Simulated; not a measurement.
# Na2CuAu3, r2SCANh: a self-consistent calculation at fixed positions

Program: an electronic-structure code (development build), plane waves with its own PAW datasets. The cell is a crystal's, with a point defect. It was generated, and needn't be a real material.

## Input

Lengths are in Å, energies in eV and positions fractional. Keys for the starting density, mixing and convergence are left out.

```yaml
crystal:
  lattice:
    - [0.01975, 3.905916, 3.928093]
    - [3.952287, 0.065711, 3.882132]
    - [3.911473, 3.819142, 0.106525]
  atoms:
    - { symbol: Na, position: [0.973836, 0.012747, 0.025573] }
    - { symbol: Na, position: [0.300743, 0.220306, 0.198207] }
    - { symbol: Cu, position: [0.636442, 0.614561, 0.593731], spin: 1.0 }
    - { symbol: Au, position: [0.132875, 0.637812, 0.653857] }
    - { symbol: Au, position: [0.556884, 0.673014, 0.095585] }
    - { symbol: Au, position: [0.666757, 0.087096, 0.627559] }
kpoints:
  mp_grid: { grid: [2, 2, 3], shift: [0, 0, 0] }
magnetization:
  spin_polarized: true
scf:
  occupations: { method: fermi_dirac, width: 0.023 }
hamiltonian:
  pseudopotentials: { kind: paw }
  xc: r2scanh
basis:
  ecutwfc: 500
```

## Result

The hybrid ran on the mesh above. Its free energy and density were then corrected to a 4×4×4 mesh, by adding the change that an r2SCAN run showed between the two meshes.

- Free energy: -49094.6903 eV per cell, -8182.4484 eV per atom (its zero depends on the PAW datasets)
- Valence electrons: 94
- k-points at the start of the run: 8
- Spin: collinear
- Total spin moment of the cell: about 0.0 μB

Electrons near each atom are the smooth valence density's integral over a sphere (radii in Å: Na 1.40, Cu 1.40, Au 1.40). The spheres may overlap, only waves up to 11 Å⁻¹ are summed, and the values aren't ionic charges. The spin moments are the program's own, from other spheres that don't overlap.

| Atom | Electrons | Spin moment, μB |
|---|---|---|
| Na 1 | 8.33 | 0.01 |
| Na 2 | 8.35 | 0.01 |
| Cu 3 | 18.41 | 0.02 |
| Au 4 | 17.98 | 0.00 |
| Au 5 | 18.03 | 0.01 |
| Au 6 | 18.08 | 0.00 |

Long-wave Fourier components of the smooth valence density, as its integral over the cell times exp(-iG·r), in electrons:

| h k l | d, Å | Re | Im |
|---|---|---|---|
| 1 1 1 | 4.540 | -16.2 | -10.1 |
| 1 0 0 | 4.510 | -17.5 | 13.8 |
| 0 1 0 | 4.436 | -7.48 | 20.0 |
| 0 0 1 | 4.374 | -10.5 | 15.5 |
| 0 1 1 | 3.922 | -0.25 | -6.67 |
| 1 1 0 | 3.849 | 3.93 | -0.44 |
| 1 0 1 | 3.827 | -6.71 | -4.32 |
| 2 1 1 | 2.770 | 7.03 | 6.00 |
| 1 2 1 | 2.769 | 8.94 | -8.36 |
| 1 -1 0 | 2.747 | 13.5 | 8.57 |
| 1 1 2 | 2.731 | 9.50 | -14.4 |
| 1 0 -1 | 2.726 | 14.0 | -12.1 |
| 0 1 -1 | 2.662 | 17.2 | 1.15 |
| 1 2 2 | 2.371 | 34.8 | -11.9 |

This state isn't known to be the ground state.
